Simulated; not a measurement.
# SrSb3Mg, HSE06 with spin-orbit coupling: a self-consistent calculation at fixed positions

Program: an electronic-structure code (development build), plane waves with its own PAW datasets. The cell is a known structure type with other elements put in, then strained and with its atoms displaced. It was generated, and needn't be a real material.

## Input

Lengths are in Å, energies in eV and positions fractional. Keys for the starting density, mixing and convergence are left out.

```yaml
crystal:
  lattice:
    - [-0.035846, 4.79752, -0.009514]
    - [4.754368, -0.035846, 0.11085]
    - [2.21, 2.393648, -6.230894]
  atoms:
    - { symbol: Sr, position: [0.967984, 0.959834, 0.021462] }
    - { symbol: Sb, position: [0.611011, 0.606733, 0.763746] }
    - { symbol: Sb, position: [0.365976, 0.367405, 0.218211] }
    - { symbol: Sb, position: [0.757926, 0.283438, 0.488707] }
    - { symbol: Mg, position: [0.224561, 0.73797, 0.491173] }
kpoints:
  mp_grid: { grid: [2, 2, 2], shift: [0, 0, 0] }
magnetization:
  noncollinear: true
  spin_orbit: true
scf:
  occupations: { method: fermi_dirac }
hamiltonian:
  pseudopotentials: { kind: paw_fr }
  xc: hse06
basis:
  ecutwfc: 420
```

## Result

The hybrid ran on the mesh above. Its free energy and density were then corrected to a 4×4×3 mesh, by adding the change that a PBE run showed between the two meshes.

- Free energy: -24931.1124 eV per cell, -4986.2225 eV per atom (its zero depends on the PAW datasets)
- Valence electrons: 65
- k-points at the start of the run: 8
- Spin: spinor wavefunctions, with every site's spin moment under 0.01 μB

Electrons near each atom are the smooth valence density's integral over a sphere (radii in Å: Sr 1.40, Sb 1.40, Mg 1.40). The spheres may overlap, only waves up to 11 Å⁻¹ are summed, and the values aren't ionic charges.

| Atom | Electrons |
|---|---|
| Sr 1 | 7.97 |
| Sb 2 | 13.22 |
| Sb 3 | 13.23 |
| Sb 4 | 13.15 |
| Mg 5 | 8.88 |

Long-wave Fourier components of the smooth valence density, as its integral over the cell times exp(-iG·r), in electrons:

| h k l | d, Å | Re | Im |
|---|---|---|---|
| 0 0 1 | 6.276 | -10.3 | -2.29 |
| 0 1 0 | 4.513 | -13.5 | -2.77 |
| 1 0 1 | 4.486 | -13.1 | -5.39 |
| 1 0 0 | 4.476 | -8.20 | 3.50 |
| 0 1 1 | 4.375 | -8.57 | 1.49 |
| 1 -1 0 | 3.401 | 7.74 | -2.64 |
| 1 1 1 | 3.350 | 7.15 | 5.35 |
| 0 1 -1 | 3.216 | 18.1 | 3.85 |
| 1 0 2 | 3.159 | 14.9 | 3.60 |
| 1 0 -1 | 3.148 | 13.5 | -0.27 |
| 0 0 2 | 3.138 | 3.22 | -1.20 |
| 0 1 2 | 3.069 | 11.8 | -0.39 |
| 1 -1 1 | 3.036 | 23.1 | 2.31 |
| 1 1 0 | 2.994 | 20.3 | 1.53 |

This state isn't known to be the ground state.
